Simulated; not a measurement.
# Ge3Pd3Mn3, PBE: a self-consistent calculation at fixed positions

Program: an electronic-structure code (development build), plane waves with its own PAW datasets. The cell is strained, with displaced atoms. It was generated, and needn't be a real material.

## Input

Lengths are in Å, energies in eV and positions fractional. Keys for the starting density, mixing and convergence are left out.

```yaml
crystal:
  lattice:
    - [3.354425, 5.648125, 0.026554]
    - [-3.14636, 5.527998, -0.114606]
    - [0.076055, -0.02739, 3.623464]
  atoms:
    - { symbol: Ge, position: [0.321389, 0.382544, 0.054729] }
    - { symbol: Ge, position: [0.664522, 0.687498, 0.076587] }
    - { symbol: Ge, position: [0.039422, 0.955524, 0.496447] }
    - { symbol: Pd, position: [0.271326, 0.727197, 0.012012] }
    - { symbol: Pd, position: [0.774942, 0.940062, 0.911671] }
    - { symbol: Pd, position: [0.016228, 0.253781, 0.925176] }
    - { symbol: Mn, position: [0.630557, 0.408676, 0.531246] }
    - { symbol: Mn, position: [0.409978, 0.04532, 0.565534] }
    - { symbol: Mn, position: [0.004959, 0.568933, 0.464346] }
kpoints:
  mp_grid: { grid: [3, 3, 5], shift: [0.0, 0.5, 0.5] }
magnetization:
  spin_polarized: false
scf:
  occupations: { method: fermi_dirac }
  lower_state_search: "off"
hamiltonian:
  pseudopotentials: { kind: paw }
  xc: pbe
basis:
  ecutwfc: 420
```

## Result

- Free energy: -45496.2383 eV per cell, -5055.1376 eV per atom (its zero depends on the PAW datasets)
- Energy extrapolated to zero smearing: -45495.9746 eV per cell
- Valence electrons: 141
- k-points at the start of the run: 23
- Spin: not polarised

Electrons near each atom are the smooth valence density's integral over a sphere (radii in Å: Ge 1.40, Pd 1.40, Mn 1.40). The spheres may overlap, only waves up to 11 Å⁻¹ are summed, and the values aren't ionic charges.

| Atom | Electrons |
|---|---|
| Ge 1 | 13.72 |
| Ge 2 | 13.54 |
| Ge 3 | 13.62 |
| Pd 4 | 17.97 |
| Pd 5 | 17.70 |
| Pd 6 | 17.57 |
| Mn 7 | 14.28 |
| Mn 8 | 14.40 |
| Mn 9 | 14.65 |

Long-wave Fourier components of the smooth valence density, as its integral over the cell times exp(-iG·r), in electrons:

| h k l | d, Å | Re | Im |
|---|---|---|---|
| 1 0 0 | 5.707 | 9.34 | -2.99 |
| 1 1 0 | 5.585 | -0.10 | 1.25 |
| 0 1 0 | 5.524 | -0.53 | 6.69 |
| 0 0 1 | 3.621 | 11.9 | 7.51 |
| 2 1 0 | 3.284 | 5.57 | -7.05 |
| 1 -1 0 | 3.247 | 8.12 | 3.30 |
| 1 2 0 | 3.179 | -7.32 | 7.53 |
| 1 0 1 | 3.099 | -7.54 | -0.74 |
| 0 1 -1 | 3.092 | -12.7 | -6.34 |
| 1 1 -1 | 3.061 | -2.37 | 1.11 |
| 1 0 -1 | 3.017 | 2.38 | -5.90 |
| 1 1 1 | 3.015 | 0.63 | 2.17 |
| 0 1 1 | 2.968 | 5.75 | 21.8 |
| 2 0 0 | 2.854 | 1.02 | -2.81 |

This state isn't known to be the ground state.
